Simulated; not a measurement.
# Br8Au2Li2I, r2SCAN: a self-consistent calculation at fixed positions

Program: an electronic-structure code (development build), plane waves with its own PAW datasets. The cell is a crystal's, with a point defect. It was generated, and needn't be a real material.

## Input

Lengths are in Å, energies in eV and positions fractional. Keys for the starting density, mixing and convergence are left out.

```yaml
crystal:
  lattice:
    - [10.811782, 0.064221, 5.580094]
    - [0.013162, 4.070069, 0.021228]
    - [-3.584831, 0.018365, 5.709633]
  atoms:
    - { symbol: Br, position: [0.118217, 0.027431, 0.273544] }
    - { symbol: Br, position: [0.370394, 0.462564, 0.188794] }
    - { symbol: Br, position: [0.869602, 0.100667, 0.721744] }
    - { symbol: Br, position: [0.62655, 0.440718, 0.808086] }
    - { symbol: Au, position: [0.995084, 0.97806, 0.988209] }
    - { symbol: Au, position: [0.496015, 0.479973, 0.501116] }
    - { symbol: Br, position: [0.149561, 0.334313, 0.842404] }
    - { symbol: Br, position: [0.354474, 0.889354, 0.699946] }
    - { symbol: Br, position: [0.867113, 0.629908, 0.172603] }
    - { symbol: Br, position: [0.62053, 0.143807, 0.329532] }
    - { symbol: Li, position: [0.987552, 0.504203, 0.48943] }
    - { symbol: Li, position: [0.48682, 0.910302, 0.007328] }
    - { symbol: I, position: [0.287393, 0.960587, 0.028214] }
kpoints:
  mp_grid: { grid: [2, 5, 3], shift: [0.0, 0.5, 0.0] }
magnetization:
  spin_polarized: false
scf:
  occupations: { method: fermi_dirac }
  lower_state_search: "off"
hamiltonian:
  pseudopotentials: { kind: paw }
  xc: r2scan
total_charge: 1
basis:
  ecutwfc: 500
```

## Result

- Free energy: -56614.0054 eV per cell, -4354.9235 eV per atom (its zero depends on the PAW datasets)
- Energy extrapolated to zero smearing: -56613.9145 eV per cell
- Valence electrons: 116
- k-points at the start of the run: 16
- Spin: not polarised

Electrons near each atom are the smooth valence density's integral over a sphere (radii in Å: Br 1.40, Au 1.40, Li 1.40, I 1.40). The spheres may overlap, only waves up to 11 Å⁻¹ are summed, and the values aren't ionic charges.

| Atom | Electrons |
|---|---|
| Br 1 | 6.24 |
| Br 2 | 6.39 |
| Br 3 | 6.17 |
| Br 4 | 6.03 |
| Au 5 | 17.99 |
| Au 6 | 17.82 |
| Br 7 | 6.17 |
| Br 8 | 6.18 |
| Br 9 | 6.02 |
| Br 10 | 6.09 |
| Li 11 | 2.39 |
| Li 12 | 2.73 |
| I 13 | 15.37 |

Long-wave Fourier components of the smooth valence density, as its integral over the cell times exp(-iG·r), in electrons:

| h k l | d, Å | Re | Im |
|---|---|---|---|
| 1 0 0 | 12.123 | -4.09 | -16.3 |
| 0 0 1 | 6.718 | 18.3 | -1.28 |
| 1 0 -1 | 6.098 | 30.3 | -15.5 |
| 2 0 0 | 6.062 | 21.3 | 9.10 |
| 1 0 1 | 5.677 | 24.3 | -13.4 |
| 2 0 -1 | 4.701 | -12.3 | 6.33 |
| 2 0 1 | 4.323 | -12.2 | 6.62 |
| 0 1 0 | 4.070 | 12.0 | -2.57 |
| 3 0 0 | 4.041 | 7.42 | 12.1 |
| 1 1 0 | 3.871 | 28.6 | -9.95 |
| 1 -1 0 | 3.845 | 21.0 | -14.2 |
| 3 0 -1 | 3.599 | 28.9 | 9.51 |
| 0 1 1 | 3.491 | 35.1 | 6.81 |
| 0 1 -1 | 3.471 | 29.9 | 7.15 |

This state isn't known to be the ground state.
